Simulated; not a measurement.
# Cs2H6B6, PBE: a self-consistent calculation at fixed positions

Program: an electronic-structure code (development build), plane waves with its own PAW datasets. The cell is strained, with displaced atoms. It was generated, and needn't be a real material.

## Input

Lengths are in Å, energies in eV and positions fractional. Keys for the starting density, mixing and convergence are left out.

```yaml
crystal:
  lattice:
    - [0.179677, 4.721152, 4.783561]
    - [4.920904, 0.021634, 4.941604]
    - [4.950849, 4.90914, -0.008312]
  atoms:
    - { symbol: Cs, position: [0.240462, 0.247484, 0.24288] }
    - { symbol: Cs, position: [0.73354, 0.765409, 0.756066] }
    - { symbol: H, position: [0.753562, 0.242982, 0.235893] }
    - { symbol: H, position: [0.245868, 0.747379, 0.262213] }
    - { symbol: H, position: [0.236697, 0.765243, 0.771423] }
    - { symbol: H, position: [0.759112, 0.25119, 0.755389] }
    - { symbol: H, position: [0.225863, 0.247741, 0.768687] }
    - { symbol: H, position: [0.76941, 0.742893, 0.230552] }
    - { symbol: B, position: [0.911205, 0.092651, 0.130039] }
    - { symbol: B, position: [0.121793, 0.893799, 0.139063] }
    - { symbol: B, position: [0.130941, 0.870292, 0.887799] }
    - { symbol: B, position: [0.865033, 0.134663, 0.858804] }
    - { symbol: B, position: [0.161942, 0.123685, 0.855229] }
    - { symbol: B, position: [0.870636, 0.870853, 0.101685] }
kpoints:
  mp_grid: { grid: [4, 3, 3], shift: [0.0, 0.5, 0.0] }
magnetization:
  spin_polarized: false
scf:
  occupations: { method: fermi_dirac }
  lower_state_search: "off"
hamiltonian:
  pseudopotentials: { kind: paw }
  xc: pbe
basis:
  ecutwfc: 420
```

## Result

- Free energy: -12371.9800 eV per cell, -883.7129 eV per atom (its zero depends on the PAW datasets)
- Energy extrapolated to zero smearing: -12371.9800 eV per cell
- Valence electrons: 42
- k-points at the start of the run: 19
- Spin: not polarised

Electrons near each atom are the smooth valence density's integral over a sphere (radii in Å: Cs 1.40, H 0.66, B 1.15). The spheres may overlap, only waves up to 11 Å⁻¹ are summed, and the values aren't ionic charges.

| Atom | Electrons |
|---|---|
| Cs 1 | 6.69 |
| Cs 2 | 6.69 |
| H 3 | 0.75 |
| H 4 | 0.78 |
| H 5 | 0.89 |
| H 6 | 0.94 |
| H 7 | 1.01 |
| H 8 | 0.83 |
| B 9 | 3.78 |
| B 10 | 3.80 |
| B 11 | 3.75 |
| B 12 | 3.47 |
| B 13 | 3.60 |
| B 14 | 3.56 |

Long-wave Fourier components of the smooth valence density, as its integral over the cell times exp(-iG·r), in electrons:

| h k l | d, Å | Re | Im |
|---|---|---|---|
| 0 0 1 | 5.674 | 11.2 | 0.28 |
| 1 1 1 | 5.659 | 8.81 | -0.31 |
| 0 1 0 | 5.624 | 11.6 | 0.14 |
| 1 0 0 | 5.385 | 10.1 | -0.67 |
| 1 1 0 | 4.863 | -0.94 | -0.80 |
| 0 1 1 | 4.841 | 0.01 | 0.82 |
| 1 0 1 | 4.799 | -0.90 | -1.51 |
| 1 2 1 | 3.487 | 9.33 | -0.64 |
| 1 1 2 | 3.486 | 8.84 | 1.42 |
| 0 1 -1 | 3.478 | 9.41 | 0.20 |
| 1 0 -1 | 3.377 | 9.17 | 0.77 |
| 2 1 1 | 3.357 | 7.58 | 0.26 |
| 1 -1 0 | 3.335 | 9.42 | 0.26 |
| 1 2 2 | 2.971 | 1.50 | 0.16 |

This state isn't known to be the ground state.
